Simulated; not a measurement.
# Co2S2Tl, r2SCAN: a self-consistent calculation at fixed positions

Program: an electronic-structure code (development build), plane waves with its own PAW datasets. The cell is a known structure type with other elements put in, at an estimated volume. It was generated, and needn't be a real material.

## Input

Lengths are in Å, energies in eV and positions fractional. Keys for the starting density, mixing and convergence are left out.

```yaml
crystal:
  lattice:
    - [0.0, 3.849914, 0.0]
    - [3.849914, 0.0, 0.0]
    - [1.924957, 1.924957, -6.482517]
  atoms:
    - { symbol: Co, position: [0.75, 0.25, 0.5] }
    - { symbol: Co, position: [0.25, 0.75, 0.5] }
    - { symbol: S, position: [0.36, 0.36, 0.28] }
    - { symbol: S, position: [0.64, 0.64, 0.72] }
    - { symbol: Tl, position: [0.0, 0.0, 0.0] }
kpoints:
  mp_grid: { grid: [5, 5, 3], shift: [0.0, 0.0, 0.5] }
magnetization:
  spin_polarized: false
scf:
  occupations: { method: fermi_dirac }
  lower_state_search: "off"
hamiltonian:
  pseudopotentials: { kind: paw }
  xc: r2scan
basis:
  ecutwfc: 500
```

## Result

- Free energy: -23533.6230 eV per cell, -4706.7246 eV per atom (its zero depends on the PAW datasets)
- Energy extrapolated to zero smearing: -23533.5077 eV per cell
- Valence electrons: 59
- k-points at the start of the run: 24
- Spin: not polarised

Electrons near each atom are the smooth valence density's integral over a sphere (radii in Å: Co 1.39, S 1.32, Tl 1.40). The spheres may overlap, only waves up to 11 Å⁻¹ are summed, and the values aren't ionic charges.

| Atom | Electrons |
|---|---|
| Co 1 | 16.60 |
| Co 2 | 16.60 |
| S 3 | 5.34 |
| S 4 | 5.34 |
| Tl 5 | 11.18 |

Long-wave Fourier components of the smooth valence density, as its integral over the cell times exp(-iG·r), in electrons:

| h k l | d, Å | Re | Im |
|---|---|---|---|
| 0 0 1 | 6.482 | -22.4 | 0.00 |
| 0 1 0 | 3.691 | 3.91 | 0.00 |
| 1 0 0 | 3.691 | 3.91 | 0.00 |
| 0 1 1 | 3.691 | 3.91 | 0.00 |
| 1 0 1 | 3.691 | 3.91 | 0.00 |
| 0 0 2 | 3.241 | 28.1 | 0.00 |
| 0 1 -1 | 2.875 | 10.8 | 0.00 |
| 1 0 -1 | 2.875 | 10.8 | 0.00 |
| 0 1 2 | 2.875 | 10.8 | 0.00 |
| 1 0 2 | 2.875 | 10.8 | 0.00 |
| 1 1 1 | 2.722 | -13.4 | 0.00 |
| 1 -1 0 | 2.722 | -13.4 | 0.00 |
| 1 1 0 | 2.510 | 27.7 | 0.00 |
| 1 1 2 | 2.510 | 27.7 | 0.00 |

This state isn't known to be the ground state.
